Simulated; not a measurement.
# Ru2Lu2Cd2Te6Se, r2SCAN: a self-consistent calculation at fixed positions

Program: an electronic-structure code (development build), plane waves with its own PAW datasets. The cell is a crystal's, with a point defect. It was generated, and needn't be a real material.

## Input

Lengths are in Å, energies in eV and positions fractional. Keys for the starting density, mixing and convergence are left out.

```yaml
crystal:
  lattice:
    - [4.418476, 0.104338, -0.031171]
    - [2.011538, -7.915713, 0.303258]
    - [0.08187, 0.441963, -11.108317]
  atoms:
    - { symbol: Ru, position: [0.751456, 0.498923, 0.252922] }
    - { symbol: Ru, position: [0.228955, 0.500672, 0.758709] }
    - { symbol: Lu, position: [0.991472, 0.005951, 0.500847] }
    - { symbol: Lu, position: [0.007122, 0.001402, 0.995148] }
    - { symbol: Cd, position: [0.461834, 0.085166, 0.247763] }
    - { symbol: Cd, position: [0.502075, 0.932333, 0.753721] }
    - { symbol: Te, position: [0.379468, 0.24642, 0.449866] }
    - { symbol: Te, position: [0.608901, 0.750983, 0.955648] }
    - { symbol: Te, position: [0.651764, 0.752667, 0.548935] }
    - { symbol: Te, position: [0.382064, 0.23914, 0.045492] }
    - { symbol: Te, position: [0.060215, 0.873141, 0.247792] }
    - { symbol: Te, position: [0.94606, 0.128626, 0.745788] }
    - { symbol: Se, position: [0.029695, 0.488091, 0.547963] }
kpoints:
  mp_grid: { grid: [4, 3, 2], shift: [0.5, 0.0, 0.5] }
magnetization:
  spin_polarized: false
scf:
  occupations: { method: fermi_dirac }
  lower_state_search: "off"
hamiltonian:
  pseudopotentials: { kind: paw }
  xc: r2scan
basis:
  ecutwfc: 500
```

## Result

- Free energy: -105247.2366 eV per cell, -8095.9413 eV per atom (its zero depends on the PAW datasets)
- Energy extrapolated to zero smearing: -105246.9193 eV per cell
- Valence electrons: 234
- k-points at the start of the run: 12
- Spin: not polarised

Electrons near each atom are the smooth valence density's integral over a sphere (radii in Å: Ru 1.40, Lu 1.40, Cd 1.40, Te 1.40, Se 1.40). The spheres may overlap, only waves up to 11 Å⁻¹ are summed, and the values aren't ionic charges.

| Atom | Electrons |
|---|---|
| Ru 1 | 14.49 |
| Ru 2 | 14.62 |
| Lu 3 | 22.88 |
| Lu 4 | 22.85 |
| Cd 5 | 18.98 |
| Cd 6 | 18.94 |
| Te 7 | 14.40 |
| Te 8 | 14.16 |
| Te 9 | 14.35 |
| Te 10 | 14.23 |
| Te 11 | 14.24 |
| Te 12 | 14.30 |
| Se 13 | 15.29 |

Long-wave Fourier components of the smooth valence density, as its integral over the cell times exp(-iG·r), in electrons:

| h k l | d, Å | Re | Im |
|---|---|---|---|
| 0 0 1 | 11.081 | -13.4 | 5.21 |
| 0 1 0 | 7.942 | 57.1 | -4.10 |
| 0 1 -1 | 6.712 | 27.1 | 5.15 |
| 0 1 1 | 6.226 | 1.54 | -0.82 |
| 0 0 2 | 5.541 | 10.8 | -5.71 |
| 0 1 -2 | 4.723 | 10.5 | -5.88 |
| 0 1 2 | 4.384 | 9.90 | 6.12 |
| 1 0 0 | 4.306 | 11.7 | -5.16 |
| 1 1 0 | 4.202 | -17.3 | -0.94 |
| 1 0 1 | 4.059 | -12.4 | 3.47 |
| 0 2 0 | 3.971 | 46.3 | -3.36 |
| 1 0 -1 | 3.970 | -17.5 | -8.77 |
| 1 1 -1 | 3.942 | 6.61 | -0.10 |
| 1 1 1 | 3.916 | 18.8 | -8.43 |

This state isn't known to be the ground state.
